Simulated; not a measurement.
# Mg8Pb8Li15, PBE: a self-consistent calculation at fixed positions

Program: an electronic-structure code (development build), plane waves with its own PAW datasets. The cell is a crystal's, with a point defect. It was generated, and needn't be a real material.

## Input

Lengths are in Å, energies in eV and positions fractional. Keys for the starting density, mixing and convergence are left out.

```yaml
crystal:
  lattice:
    - [-3.64164, 7.041832, 3.593479]
    - [7.038502, 0.024262, 6.893654]
    - [6.973961, 6.842771, 0.088802]
  atoms:
    - { symbol: Mg, position: [0.005704, 0.999587, 0.995636] }
    - { symbol: Mg, position: [0.022861, 0.988592, 0.53195] }
    - { symbol: Mg, position: [0.979415, 0.49949, 0.014289] }
    - { symbol: Mg, position: [0.998921, 0.541929, 0.46576] }
    - { symbol: Mg, position: [0.477986, 0.688791, 0.005171] }
    - { symbol: Mg, position: [0.454686, 0.730908, 0.502485] }
    - { symbol: Mg, position: [0.500992, 0.25273, 0.057524] }
    - { symbol: Mg, position: [0.497761, 0.248446, 0.49919] }
    - { symbol: Pb, position: [0.292229, 0.401076, 0.207995] }
    - { symbol: Pb, position: [0.281488, 0.348898, 0.768224] }
    - { symbol: Pb, position: [0.198044, 0.901751, 0.268304] }
    - { symbol: Pb, position: [0.303924, 0.884331, 0.668767] }
    - { symbol: Pb, position: [0.729844, 0.107715, 0.282421] }
    - { symbol: Pb, position: [0.736137, 0.10057, 0.764348] }
    - { symbol: Pb, position: [0.751393, 0.570644, 0.285697] }
    - { symbol: Pb, position: [0.769421, 0.617366, 0.757036] }
    - { symbol: Li, position: [0.095548, 0.161685, 0.116877] }
    - { symbol: Li, position: [0.135224, 0.218083, 0.574434] }
    - { symbol: Li, position: [0.113204, 0.698655, 0.143965] }
    - { symbol: Li, position: [0.614757, 0.930258, 0.141026] }
    - { symbol: Li, position: [0.67199, 0.969289, 0.604639] }
    - { symbol: Li, position: [0.619277, 0.419715, 0.178526] }
    - { symbol: Li, position: [0.595254, 0.446263, 0.574311] }
    - { symbol: Li, position: [0.418727, 0.532941, 0.40216] }
    - { symbol: Li, position: [0.362203, 0.596543, 0.845837] }
    - { symbol: Li, position: [0.37658, 0.032989, 0.355129] }
    - { symbol: Li, position: [0.367249, 0.088862, 0.862945] }
    - { symbol: Li, position: [0.891957, 0.36776, 0.367795] }
    - { symbol: Li, position: [0.847225, 0.299996, 0.92591] }
    - { symbol: Li, position: [0.855748, 0.807857, 0.413205] }
    - { symbol: Li, position: [0.885104, 0.835852, 0.842023] }
kpoints:
  mp_grid: { grid: [3, 2, 3], shift: [0.5, 0.5, 0.0] }
magnetization:
  spin_polarized: false
scf:
  occupations: { method: cold, width: 0.2445 }
  lower_state_search: "off"
hamiltonian:
  pseudopotentials: { kind: paw }
  xc: pbe
basis:
  ecutwfc: 420
```

## Result

- Free energy: -113712.8460 eV per cell, -3668.1563 eV per atom (its zero depends on the PAW datasets)
- Energy extrapolated to zero smearing: -113712.8584 eV per cell
- Valence electrons: 237
- k-points at the start of the run: 9
- Spin: not polarised

Electrons near each atom are the smooth valence density's integral over a sphere (radii in Å: Mg 1.40, Pb 1.40, Li 1.40). The spheres may overlap, only waves up to 11 Å⁻¹ are summed, and the values aren't ionic charges.

| Atom | Electrons |
|---|---|
| Mg 1 | 8.78 |
| Mg 2 | 8.83 |
| Mg 3 | 8.75 |
| Mg 4 | 8.81 |
| Mg 5 | 8.87 |
| Mg 6 | 8.87 |
| Mg 7 | 8.84 |
| Mg 8 | 8.89 |
| Pb 9 | 12.17 |
| Pb 10 | 12.11 |
| Pb 11 | 12.13 |
| Pb 12 | 12.13 |
| Pb 13 | 12.12 |
| Pb 14 | 12.05 |
| Pb 15 | 12.25 |
| Pb 16 | 12.05 |
| Li 17 | 2.77 |
| Li 18 | 2.56 |
| Li 19 | 2.62 |
| Li 20 | 2.52 |
| Li 21 | 2.79 |
| Li 22 | 2.89 |
| Li 23 | 2.98 |
| Li 24 | 2.78 |
| Li 25 | 2.79 |
| Li 26 | 3.01 |
| Li 27 | 2.73 |
| Li 28 | 2.99 |
| Li 29 | 2.62 |
| Li 30 | 2.70 |
| Li 31 | 2.68 |

Long-wave Fourier components of the smooth valence density, as the integral over the cell of the density times exp(-iG·r), in electrons:

| h k l | d, Å | Re | Im |
|---|---|---|---|
| 0 1 1 | 8.437 | -12.4 | -0.67 |
| 0 1 0 | 8.289 | -1.95 | -3.63 |
| 1 0 0 | 8.239 | -8.77 | 0.26 |
| 0 0 1 | 7.911 | -8.10 | -8.55 |
| 1 0 1 | 6.931 | 3.33 | -2.23 |
| 1 -1 0 | 6.456 | 5.95 | -13.9 |
| 1 1 1 | 6.431 | 0.91 | -1.21 |
| 1 -1 -1 | 5.473 | 18.9 | 4.12 |
| 1 1 0 | 5.377 | 8.25 | 4.27 |
| 1 0 -1 | 4.962 | 4.34 | 3.08 |
| 0 2 1 | 4.925 | 1.53 | -16.3 |
| 0 1 2 | 4.688 | -5.76 | -1.97 |
| 1 1 2 | 4.676 | 9.25 | -15.0 |
| 1 -1 1 | 4.634 | -2.91 | 15.1 |

This state isn't known to be the ground state.
